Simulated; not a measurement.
# C2Cl2O4Pb2, RPBE: a self-consistent calculation at fixed positions

Program: an electronic-structure code (development build), plane waves with its own PAW datasets. The cell is strained, with displaced atoms. It was generated, and needn't be a real material.

## Input

Lengths are in Å, energies in eV and positions fractional. Keys for the starting density, mixing and convergence are left out.

```yaml
crystal:
  lattice:
    - [3.069876, 2.962207, 0.012452]
    - [3.026959, -2.91878, 0.00564]
    - [0.85306, -0.004604, -9.427778]
  atoms:
    - { symbol: C, position: [0.632426, 0.373438, 0.502224] }
    - { symbol: C, position: [0.375301, 0.656971, 0.496938] }
    - { symbol: Cl, position: [0.278968, 0.262189, 0.882551] }
    - { symbol: Cl, position: [0.709717, 0.729858, 0.118859] }
    - { symbol: O, position: [0.788412, 0.331409, 0.609607] }
    - { symbol: O, position: [0.673743, 0.207048, 0.382144] }
    - { symbol: O, position: [0.212306, 0.668849, 0.394919] }
    - { symbol: O, position: [0.324448, 0.785199, 0.612946] }
    - { symbol: Pb, position: [0.774492, 0.779254, 0.77615] }
    - { symbol: Pb, position: [0.212615, 0.226719, 0.219627] }
kpoints:
  mp_grid: { grid: [4, 4, 2], shift: [0.5, 0.5, 0.5] }
magnetization:
  spin_polarized: false
scf:
  occupations: { method: fermi_dirac }
  lower_state_search: "off"
hamiltonian:
  pseudopotentials: { kind: paw }
  xc: rpbe
basis:
  ecutwfc: 420
```

## Result

- Free energy: -28792.8297 eV per cell, -2879.2830 eV per atom (its zero depends on the PAW datasets)
- Energy extrapolated to zero smearing: -28792.8297 eV per cell
- Valence electrons: 74
- k-points at the start of the run: 16
- Spin: not polarised

Electrons near each atom are the smooth valence density's integral over a sphere (radii in Å: C 1.06, Cl 1.28, O 0.95, Pb 1.40). The spheres may overlap, only waves up to 11 Å⁻¹ are summed, and the values aren't ionic charges.

| Atom | Electrons |
|---|---|
| C 1 | 5.18 |
| C 2 | 5.72 |
| Cl 3 | 6.21 |
| Cl 4 | 6.21 |
| O 5 | 5.96 |
| O 6 | 5.79 |
| O 7 | 6.02 |
| O 8 | 5.96 |
| Pb 9 | 11.72 |
| Pb 10 | 11.71 |

Long-wave Fourier components of the smooth valence density, as its integral over the cell times exp(-iG·r), in electrons:

| h k l | d, Å | Re | Im |
|---|---|---|---|
| 0 0 1 | 9.430 | -11.0 | -0.03 |
| 0 0 2 | 4.715 | -8.82 | -0.48 |
| 1 0 0 | 4.256 | -4.61 | 0.14 |
| 0 1 0 | 4.194 | -3.88 | 0.33 |
| 1 0 1 | 3.969 | -7.40 | -0.52 |
| 0 1 1 | 3.923 | -7.30 | -0.59 |
| 1 0 -1 | 3.795 | 15.8 | 0.17 |
| 0 1 -1 | 3.747 | 17.2 | -1.10 |
| 1 0 2 | 3.257 | -3.36 | -0.90 |
| 0 1 2 | 3.235 | -2.92 | 1.12 |
| 0 0 3 | 3.143 | -7.53 | -0.24 |
| 1 0 -2 | 3.070 | -8.40 | -0.60 |
| 0 1 -2 | 3.042 | -8.58 | 0.16 |
| 1 1 0 | 3.037 | -3.28 | -1.05 |

This state isn't known to be the ground state.
